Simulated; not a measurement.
# K2CrCl4, PBE: a self-consistent calculation at fixed positions

Program: an electronic-structure code (development build), plane waves with its own PAW datasets. The cell is a known structure type with other elements put in, then strained and with its atoms displaced. It was generated, and needn't be a real material.

## Input

Lengths are in Å, energies in eV and positions fractional. Keys for the starting density, mixing and convergence are left out.

```yaml
crystal:
  lattice:
    - [0.013312, 4.986186, 0.056685]
    - [5.068373, 0.013312, -0.032651]
    - [2.590908, 2.412831, -7.727938]
  atoms:
    - { symbol: K, position: [0.360485, 0.380685, 0.298252] }
    - { symbol: K, position: [0.626835, 0.625567, 0.709657] }
    - { symbol: Cr, position: [0.059117, 0.957453, 0.989069] }
    - { symbol: Cl, position: [0.653748, 0.14519, 0.706407] }
    - { symbol: Cl, position: [0.154013, 0.64972, 0.708135] }
    - { symbol: Cl, position: [0.324146, 0.88139, 0.297135] }
    - { symbol: Cl, position: [0.853536, 0.359582, 0.30269] }
kpoints:
  mp_grid: { grid: [4, 4, 3], shift: [0.5, 0.0, 0.0] }
magnetization:
  spin_polarized: false
scf:
  occupations: { method: fermi_dirac, width: 0.0146 }
  lower_state_search: "off"
hamiltonian:
  pseudopotentials: { kind: paw }
  xc: pbe
basis:
  ecutwfc: 420
```

## Result

- Free energy: -10770.1640 eV per cell, -1538.5949 eV per atom (its zero depends on the PAW datasets)
- Energy extrapolated to zero smearing: -10770.1629 eV per cell
- Valence electrons: 60
- k-points at the start of the run: 24
- Spin: not polarised

Electrons near each atom are the smooth valence density's integral over a sphere (radii in Å: K 1.40, Cr 1.40, Cl 1.28). The spheres may overlap, only waves up to 11 Å⁻¹ are summed, and the values aren't ionic charges.

| Atom | Electrons |
|---|---|
| K 1 | 8.19 |
| K 2 | 8.22 |
| Cr 3 | 12.35 |
| Cl 4 | 6.22 |
| Cl 5 | 6.24 |
| Cl 6 | 6.22 |
| Cl 7 | 6.24 |

Long-wave Fourier components of the smooth valence density, as its integral over the cell times exp(-iG·r), in electrons:

| h k l | d, Å | Re | Im |
|---|---|---|---|
| 0 0 1 | 7.738 | 0.95 | 1.12 |
| 0 1 1 | 4.835 | 3.62 | 3.95 |
| 0 1 0 | 4.798 | 1.78 | 2.83 |
| 1 0 0 | 4.777 | 2.28 | -5.06 |
| 1 0 1 | 4.714 | 2.73 | -4.34 |
| 0 0 2 | 3.869 | -16.1 | 2.74 |
| 0 1 2 | 3.639 | 20.9 | 3.32 |
| 1 0 -1 | 3.626 | 20.0 | -3.10 |
| 0 1 -1 | 3.592 | 20.6 | 2.65 |
| 1 1 1 | 3.564 | 4.00 | 0.55 |
| 1 0 2 | 3.545 | 20.7 | -1.35 |
| 1 -1 0 | 3.544 | 2.53 | -6.81 |
| 1 -1 -1 | 3.253 | 9.76 | -5.98 |
| 1 1 0 | 3.246 | 13.6 | -1.17 |

This state isn't known to be the ground state.
